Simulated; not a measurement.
# Ge2Ti2Ba, r2SCAN: a self-consistent calculation at fixed positions

Program: an electronic-structure code (development build), plane waves with its own PAW datasets. The cell is a known structure type with other elements put in, at an estimated volume. It was generated, and needn't be a real material.

## Input

Lengths are in Å, energies in eV and positions fractional. Keys for the starting density, mixing and convergence are left out.

```yaml
crystal:
  lattice:
    - [0.0, 4.47396961, 0.0]
    - [4.47396961, 0.0, 0.0]
    - [2.2369843, 2.2369843, -5.47052281]
  atoms:
    - { symbol: Ge, position: [0.38734, 0.38734, 0.22532] }
    - { symbol: Ge, position: [0.61266, 0.61266, 0.77468] }
    - { symbol: Ti, position: [0.75, 0.25, 0.5], spin: 1.0 }
    - { symbol: Ti, position: [0.25, 0.75, 0.5], spin: 1.0 }
    - { symbol: Ba, position: [0.0, 0.0, 0.0] }
kpoints:
  mp_grid: { grid: [4, 4, 4], shift: [0.0, 0.0, 0.0] }
magnetization:
  spin_polarized: true
  magnetic_field: -50.89
scf:
  occupations: { method: cold, width: 0.2555 }
hamiltonian:
  pseudopotentials: { kind: paw }
  xc: r2scan
basis:
  ecutwfc: 500
```

## Result

- Free energy: -19581.1572 eV per cell, -3916.2314 eV per atom (its zero depends on the PAW datasets)
- Energy extrapolated to zero smearing: -19581.1608 eV per cell
- Valence electrons: 62
- k-points at the start of the run: 36 (the crystal's symmetry wasn't imposed)
- Spin: collinear
- Total spin moment of the cell: about -2.1 μB

Electrons near each atom are the smooth valence density's integral over a sphere (radii in Å: Ge 1.40, Ti 1.40, Ba 1.40). The spheres may overlap, only waves up to 11 Å⁻¹ are summed, and the values aren't ionic charges. The spin moments are the program's own, from other spheres that don't overlap.

| Atom | Electrons | Spin moment, μB |
|---|---|---|
| Ge 1 | 13.24 | 0.06 |
| Ge 2 | 13.24 | 0.06 |
| Ti 3 | 10.73 | -0.82 |
| Ti 4 | 10.73 | -0.82 |
| Ba 5 | 7.41 | -0.02 |

Long-wave Fourier components of the smooth valence density, as its integral over the cell times exp(-iG·r), in electrons:

| h k l | d, Å | Re | Im |
|---|---|---|---|
| 0 0 1 | 5.471 | -9.41 | 0.00 |
| 0 1 0 | 4.141 | -11.8 | 0.00 |
| 1 0 0 | 4.141 | -11.8 | 0.00 |
| 0 1 1 | 4.141 | -11.8 | 0.00 |
| 1 0 1 | 4.141 | -11.8 | 0.00 |
| 1 -1 0 | 3.164 | 8.72 | 0.00 |
| 1 1 1 | 3.164 | 8.72 | 0.00 |
| 0 1 -1 | 2.827 | 13.0 | 0.00 |
| 1 0 -1 | 2.827 | 13.0 | 0.00 |
| 0 1 2 | 2.827 | 13.0 | 0.00 |
| 1 0 2 | 2.827 | 13.0 | 0.00 |
| 1 1 0 | 2.739 | 19.0 | 0.00 |
| 1 -1 1 | 2.739 | 19.0 | 0.00 |
| 1 -1 -1 | 2.739 | 19.0 | 0.00 |

This state isn't known to be the ground state.
